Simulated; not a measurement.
# SrClF6, r2SCAN: a self-consistent calculation at fixed positions

Program: an electronic-structure code (development build), plane waves with its own PAW datasets. The cell is a known structure type with other elements put in, at an estimated volume. It was generated, and needn't be a real material.

## Input

Lengths are in Å, energies in eV and positions fractional. Keys for the starting density, mixing and convergence are left out.

```yaml
crystal:
  lattice:
    - [3.684209, 2.127081, 2.311011]
    - [-3.684209, 2.127081, 2.311011]
    - [0.0, -4.254163, 2.311011]
  atoms:
    - { symbol: Sr, position: [0.5, 0.5, 0.5] }
    - { symbol: Cl, position: [0.0, 0.0, 0.0] }
    - { symbol: F, position: [0.276, 0.916, 0.276] }
    - { symbol: F, position: [0.276, 0.276, 0.916] }
    - { symbol: F, position: [0.916, 0.276, 0.276] }
    - { symbol: F, position: [0.724, 0.084, 0.724] }
    - { symbol: F, position: [0.084, 0.724, 0.724] }
    - { symbol: F, position: [0.724, 0.724, 0.084] }
kpoints:
  mp_grid: { grid: [4, 4, 4], shift: [0.0, 0.0, 0.0] }
magnetization:
  spin_polarized: false
scf:
  occupations: { method: tetrahedron }
  lower_state_search: "off"
hamiltonian:
  pseudopotentials: { kind: paw }
  xc: r2scan
basis:
  ecutwfc: 500
```

## Result

- Free energy: -9492.6653 eV per cell, -1186.5832 eV per atom (its zero depends on the PAW datasets)
- Valence electrons: 59
- k-points at the start of the run: 13
- Spin: not polarised

Electrons near each atom are the smooth valence density's integral over a sphere (radii in Å: Sr 1.40, Cl 1.28, F 0.96). The spheres may overlap, only waves up to 11 Å⁻¹ are summed, and the values aren't ionic charges.

| Atom | Electrons |
|---|---|
| Sr 1 | 7.87 |
| Cl 2 | 6.53 |
| F 3 | 6.67 |
| F 4 | 6.67 |
| F 5 | 6.67 |
| F 6 | 6.67 |
| F 7 | 6.67 |
| F 8 | 6.67 |

Long-wave Fourier components of the smooth valence density, as its integral over the cell times exp(-iG·r), in electrons:

| h k l | d, Å | Re | Im |
|---|---|---|---|
| 0 0 1 | 4.695 | 4.92 | 0.00 |
| 0 1 0 | 4.695 | 4.92 | 0.00 |
| 1 0 0 | 4.695 | 4.92 | 0.00 |
| 0 1 -1 | 3.684 | 6.21 | 0.00 |
| 1 0 -1 | 3.684 | 6.21 | 0.00 |
| 1 -1 0 | 3.684 | 6.21 | 0.00 |
| 0 1 1 | 3.046 | 5.19 | 0.00 |
| 1 0 1 | 3.046 | 5.19 | 0.00 |
| 1 1 0 | 3.046 | 5.19 | 0.00 |
| 1 1 -1 | 2.898 | 9.88 | 0.00 |
| 1 -1 1 | 2.898 | 9.88 | 0.00 |
| 1 -1 -1 | 2.898 | 9.88 | 0.00 |
| 0 0 2 | 2.348 | -7.70 | 0.00 |
| 0 2 0 | 2.348 | -7.70 | 0.00 |

This state isn't known to be the ground state.
